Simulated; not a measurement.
# Sr2O3Cu, a composed functional: a self-consistent calculation at fixed positions

Program: an electronic-structure code (development build), plane waves with its own PAW datasets. The cell is a known structure type with other elements put in, at an estimated volume. It was generated, and needn't be a real material.

## Input

Lengths are in Å, energies in eV and positions fractional. Keys for the starting density, mixing and convergence are left out.

```yaml
crystal:
  lattice:
    - [2.481225, 2.542123, 0.0]
    - [2.481225, -2.542123, 0.0]
    - [1.570278, 0.0, -11.102834]
  atoms:
    - { symbol: Sr, position: [0.433, 0.433, 0.728] }
    - { symbol: Sr, position: [0.567, 0.567, 0.272] }
    - { symbol: O, position: [0.0, 0.0, 0.657] }
    - { symbol: O, position: [0.0, 0.0, 0.343] }
    - { symbol: Cu, position: [0.0, 0.0, 0.5], spin: 1.0 }
    - { symbol: O, position: [0.5, 0.5, 0.5] }
kpoints:
  mp_grid: { grid: [5, 5, 2], shift: [0, 0, 0] }
magnetization:
  spin_polarized: true
scf:
  occupations: { method: gaussian, width: 0.1412 }
hamiltonian:
  pseudopotentials: { kind: paw }
  xc:
    exchange: pbe
    correlation: pbe
    exx: { coeff: 0.178, omega: 0.214 }
basis:
  ecutwfc: 420
```

## Result

- Free energy: -15419.1403 eV per cell, -2569.8567 eV per atom (its zero depends on the PAW datasets)
- Energy extrapolated to zero smearing: -15419.1334 eV per cell
- Valence electrons: 57
- k-points at the start of the run: 18
- Spin: collinear
- Total spin moment of the cell: about 0.3 μB

Electrons near each atom are the smooth valence density's integral over a sphere (radii in Å: Sr 1.40, O 0.95, Cu 1.40). The spheres may overlap, only waves up to 11 Å⁻¹ are summed, and the values aren't ionic charges. The spin moments are the program's own, from other spheres that don't overlap.

| Atom | Electrons | Spin moment, μB |
|---|---|---|
| Sr 1 | 8.08 | 0.00 |
| Sr 2 | 8.08 | 0.00 |
| O 3 | 5.71 | 0.01 |
| O 4 | 5.71 | 0.01 |
| Cu 5 | 19.16 | 0.45 |
| O 6 | 5.47 | -0.12 |

Long-wave Fourier components of the smooth valence density, as its integral over the cell times exp(-iG·r), in electrons:

| h k l | d, Å | Re | Im |
|---|---|---|---|
| 0 0 1 | 11.103 | -33.7 | 0.00 |
| 0 0 2 | 5.551 | 4.02 | 0.00 |
| 0 0 3 | 3.701 | -5.60 | 0.00 |
| 0 1 0 | 3.533 | 10.4 | 0.00 |
| 1 0 0 | 3.533 | 10.4 | 0.00 |
| 0 1 1 | 3.469 | -10.0 | 0.00 |
| 1 0 1 | 3.469 | -10.0 | 0.00 |
| 0 1 -1 | 3.273 | -18.3 | 0.00 |
| 1 0 -1 | 3.273 | -18.3 | 0.00 |
| 0 1 2 | 3.127 | 13.7 | 0.00 |
| 1 0 2 | 3.127 | 13.7 | 0.00 |
| 0 1 -2 | 2.853 | 14.9 | 0.00 |
| 1 0 -2 | 2.853 | 14.9 | 0.00 |
| 0 0 4 | 2.776 | 19.7 | 0.00 |

This state isn't known to be the ground state.
